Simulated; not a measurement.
# CoS4Ni2, PBE +U: a self-consistent calculation at fixed positions

Program: an electronic-structure code (development build), plane waves with its own PAW datasets. The cell is a known structure type with other elements put in, at an estimated volume. It was generated, and needn't be a real material.

## Input

Lengths are in Å, energies in eV and positions fractional. Keys for the starting density, mixing and convergence are left out.

```yaml
crystal:
  lattice:
    - [0.0, 3.219601, 0.0]
    - [3.629965, -1.6098, 5.071702]
    - [2.800886, 0.0, -5.071702]
  atoms:
    - { symbol: Co, position: [0.0, 0.0, 0.0], spin: 3, spin_axis: [0.95074, 0.23285, 0.20462] }
    - { symbol: S, position: [0.3622, 0.7244, 0.0228] }
    - { symbol: S, position: [0.6378, 0.2756, 0.9772] }
    - { symbol: S, position: [0.1045, 0.209, 0.4411] }
    - { symbol: S, position: [0.8955, 0.791, 0.5589] }
    - { symbol: Ni, position: [0.2569, 0.5138, 0.3095], spin: 2, spin_axis: [0.89279, 0.27251, -0.3587] }
    - { symbol: Ni, position: [0.7431, 0.4862, 0.6905], spin: 2, spin_axis: [0.54162, -0.73437, -0.40908] }
kpoints:
  mp_grid: { grid: [6, 3, 4], shift: [0.0, 0.5, 0.0] }
magnetization:
  noncollinear: true
  spin_orbit: false
scf:
  occupations: { method: fermi_dirac }
hamiltonian:
  pseudopotentials: { kind: paw }
  xc: pbe
  hubbard:
    projectors: all-electron-ortho-atomic
    sites:
      - { species: Co, l: d, u_eff: 1.62 }
      - { species: Ni, l: d, u_eff: 4.16 }
basis:
  ecutwfc: 420
```

## Result

- Free energy: -20410.7957 eV per cell, -2915.8280 eV per atom (its zero depends on the PAW datasets)
- Energy extrapolated to zero smearing: -20410.7491 eV per cell
- Valence electrons: 77
- k-points at the start of the run: 72
- Spin: spinor wavefunctions
- Total spin moment of the cell: about (0.0, 0.0, 0.0) μB

Electrons near each atom are the smooth valence density's integral over a sphere (radii in Å: Co 1.39, S 1.32, Ni 1.38). The spheres may overlap, only waves up to 11 Å⁻¹ are summed, and the values aren't ionic charges. The spin moments are the program's own, under a smooth weight round each atom that overlaps its neighbours', so an atom can show some of a neighbour's spin and they needn't add up to the total.

| Atom | Electrons | Spin moment (x, y, z), μB |
|---|---|---|
| Co 1 | 16.83 | 0.00, 0.00, 0.00 |
| S 2 | 5.32 | 0.00, 0.00, 0.00 |
| S 3 | 5.32 | 0.00, 0.00, 0.00 |
| S 4 | 5.32 | 0.01, 0.03, 0.00 |
| S 5 | 5.32 | -0.01, -0.03, 0.00 |
| Ni 6 | 17.71 | 0.36, 0.97, 0.05 |
| Ni 7 | 17.71 | -0.35, -0.97, -0.05 |

Eigenvalues of the Hubbard occupation matrices (spin and orbital together):

- Co 1 3d: 0.51 0.51 0.54 0.54 0.94 0.94 0.94 0.94 0.97 0.97
- Ni 6 3d: 0.41 0.46 0.94 0.95 0.97 0.97 0.98 0.98 0.99 0.99
- Ni 7 3d: 0.41 0.46 0.94 0.95 0.97 0.97 0.98 0.98 0.99 0.99

Long-wave Fourier components of the smooth valence density, as the integral over the cell of the density times exp(-iG·r), in electrons:

| h k l | d, Å | Re | Im |
|---|---|---|---|
| 0 1 0 | 5.629 | -16.4 | 0.00 |
| 0 0 1 | 5.229 | 3.82 | 0.00 |
| 0 1 -1 | 5.072 | 22.5 | 0.00 |
| 0 1 1 | 3.205 | 21.9 | 0.00 |
| 0 2 -1 | 3.096 | 7.76 | 0.00 |
| 1 0 0 | 3.095 | 12.3 | 0.00 |
| 1 -1 0 | 3.095 | 12.3 | 0.00 |
| 0 1 -2 | 2.895 | 29.0 | 0.00 |
| 0 2 0 | 2.815 | 29.7 | 0.00 |
| 1 0 -1 | 2.814 | 32.2 | 0.00 |
| 1 -1 1 | 2.814 | 32.2 | 0.00 |
| 0 0 2 | 2.615 | -0.24 | 0.00 |
| 0 2 -2 | 2.536 | -15.8 | 0.00 |
| 1 0 1 | 2.535 | -17.4 | 0.00 |

This state isn't known to be the ground state.
